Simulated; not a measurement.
# NiF6Ba, r2SCAN +U: a self-consistent calculation at fixed positions

Program: an electronic-structure code (development build), plane waves with its own PAW datasets. The cell is a known structure type with other elements put in, at an estimated volume. It was generated, and needn't be a real material.

## Input

Lengths are in Å, energies in eV and positions fractional. Keys for the starting density, mixing and convergence are left out.

```yaml
crystal:
  lattice:
    - [3.61574515, 2.08755582, 2.3733733]
    - [-3.61574515, 2.08755582, 2.3733733]
    - [0.0, -4.17510077, 2.3733733]
  atoms:
    - { symbol: Ni, position: [0.0, 0.0, 0.0], spin: 2.0 }
    - { symbol: F, position: [0.2369, 0.3236, 0.9315] }
    - { symbol: F, position: [0.9315, 0.2369, 0.3236] }
    - { symbol: F, position: [0.3236, 0.9315, 0.2369] }
    - { symbol: F, position: [0.7631, 0.6764, 0.0685] }
    - { symbol: F, position: [0.0685, 0.7631, 0.6764] }
    - { symbol: F, position: [0.6764, 0.0685, 0.7631] }
    - { symbol: Ba, position: [0.5, 0.5001, 0.5] }
kpoints:
  mp_grid: { grid: [4, 4, 4], shift: [0.5, 0.5, 0.5] }
magnetization:
  spin_polarized: true
scf:
  occupations: { method: fermi_dirac }
hamiltonian:
  pseudopotentials: { kind: paw }
  xc: r2scan
  hubbard:
    projectors: all-electron-ortho-atomic
    sites: [{ species: Ni, l: d, u_eff: 3.61 }]
basis:
  ecutwfc: 500
```

## Result

- Free energy: -16670.5591 eV per cell, -2083.8199 eV per atom (its zero depends on the PAW datasets)
- Energy extrapolated to zero smearing: -16670.5570 eV per cell
- Valence electrons: 70
- k-points at the start of the run: 32
- Spin: collinear
- Total spin moment of the cell: about 0.0 μB

Electrons near each atom are the smooth valence density's integral over a sphere (radii in Å: Ni 1.38, F 0.96, Ba 1.40). The spheres may overlap, only waves up to 11 Å⁻¹ are summed, and the values aren't ionic charges. The spin moments are the program's own, from other spheres that don't overlap.

| Atom | Electrons | Spin moment, μB |
|---|---|---|
| Ni 1 | 18.30 | 0.57 |
| F 2 | 6.66 | -0.10 |
| F 3 | 6.66 | -0.10 |
| F 4 | 6.66 | -0.10 |
| F 5 | 6.66 | -0.10 |
| F 6 | 6.66 | -0.10 |
| F 7 | 6.66 | -0.10 |
| Ba 8 | 7.30 | 0.00 |

Eigenvalues of the Hubbard occupation matrices (spin up; spin down):

- Ni 1 3d: 0.63 0.63 1.00 1.00 1.00; 0.33 0.33 1.00 1.00 1.00

Long-wave Fourier components of the smooth valence density, as the integral over the cell of the density times exp(-iG·r), in electrons:

| h k l | d, Å | Re | Im |
|---|---|---|---|
| 1 0 0 | 4.702 | 16.3 | 0.00 |
| 0 1 0 | 4.702 | 16.3 | 0.00 |
| 0 0 1 | 4.702 | 16.3 | 0.00 |
| 0 1 -1 | 3.616 | 15.7 | 0.00 |
| 1 0 -1 | 3.616 | 15.7 | 0.00 |
| 1 -1 0 | 3.616 | 15.7 | 0.00 |
| 1 1 0 | 3.095 | 11.8 | 0.00 |
| 1 0 1 | 3.095 | 11.8 | 0.00 |
| 0 1 1 | 3.095 | 11.8 | 0.00 |
| 1 1 -1 | 2.866 | 18.9 | 0.00 |
| 1 -1 1 | 2.866 | 18.9 | 0.00 |
| 1 -1 -1 | 2.866 | 18.9 | 0.00 |
| 1 1 1 | 2.373 | -18.4 | 0.00 |
| 2 0 0 | 2.351 | 4.80 | 0.00 |

This state isn't known to be the ground state.
